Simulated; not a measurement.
# ZrCs2Cl6, revPBE: a self-consistent calculation at fixed positions

Program: an electronic-structure code (development build), plane waves with its own PAW datasets. The cell matches entry 8104053 of the Crystallography Open Database, at 0.987 times its volume per atom.

## Input

Lengths are in Å, energies in eV and positions fractional. Keys for the starting density, mixing and convergence are left out.

```yaml
crystal:
  lattice:
    - [0.0, 5.19209261, 5.19209261]
    - [5.19209261, 0.0, 5.19209261]
    - [5.19209261, 5.19209261, 0.0]
  atoms:
    - { symbol: Zr, position: [0.0, 0.0, 0.0] }
    - { symbol: Cs, position: [0.25, 0.25, 0.25] }
    - { symbol: Cs, position: [0.75, 0.75, 0.75] }
    - { symbol: Cl, position: [0.765, 0.235, 0.235] }
    - { symbol: Cl, position: [0.235, 0.765, 0.235] }
    - { symbol: Cl, position: [0.235, 0.765, 0.765] }
    - { symbol: Cl, position: [0.765, 0.235, 0.765] }
    - { symbol: Cl, position: [0.235, 0.235, 0.765] }
    - { symbol: Cl, position: [0.765, 0.765, 0.235] }
kpoints:
  mp_grid: { grid: [3, 3, 3], shift: [0.0, 0.0, 0.0] }
magnetization:
  spin_polarized: false
scf:
  occupations: { method: methfessel_paxton, width: 0.1566 }
  lower_state_search: "off"
hamiltonian:
  pseudopotentials: { kind: paw }
  xc: revpbe
basis:
  ecutwfc: 420
```

## Result

- Free energy: -22055.0118 eV per cell, -2450.5569 eV per atom (its zero depends on the PAW datasets)
- Energy extrapolated to zero smearing: -22055.0118 eV per cell
- Valence electrons: 72
- k-points at the start of the run: 4
- Spin: not polarised

Electrons near each atom are the smooth valence density's integral over a sphere (radii in Å: Zr 1.40, Cs 1.40, Cl 1.28). The spheres may overlap, only waves up to 11 Å⁻¹ are summed, and the values aren't ionic charges.

| Atom | Electrons |
|---|---|
| Zr 1 | 10.08 |
| Cs 2 | 6.70 |
| Cs 3 | 6.70 |
| Cl 4 | 6.28 |
| Cl 5 | 6.28 |
| Cl 6 | 6.28 |
| Cl 7 | 6.28 |
| Cl 8 | 6.28 |
| Cl 9 | 6.28 |

Long-wave Fourier components of the smooth valence density, as its integral over the cell times exp(-iG·r), in electrons:

| h k l | d, Å | Re | Im |
|---|---|---|---|
| 0 0 1 | 5.995 | 12.9 | 0.00 |
| 0 1 0 | 5.995 | 12.9 | 0.00 |
| 1 0 0 | 5.995 | 12.9 | 0.00 |
| 1 1 1 | 5.995 | 12.9 | 0.00 |
| 0 1 1 | 5.192 | 8.52 | 0.00 |
| 1 0 1 | 5.192 | 8.52 | 0.00 |
| 1 1 0 | 5.192 | 8.52 | 0.00 |
| 0 1 -1 | 3.671 | 6.84 | 0.00 |
| 1 0 -1 | 3.671 | 6.84 | 0.00 |
| 1 1 2 | 3.671 | 6.84 | 0.00 |
| 1 2 1 | 3.671 | 6.84 | 0.00 |
| 1 -1 0 | 3.671 | 6.84 | 0.00 |
| 2 1 1 | 3.671 | 6.84 | 0.00 |
| 0 1 2 | 3.131 | 5.36 | 0.00 |

This state isn't known to be the ground state.
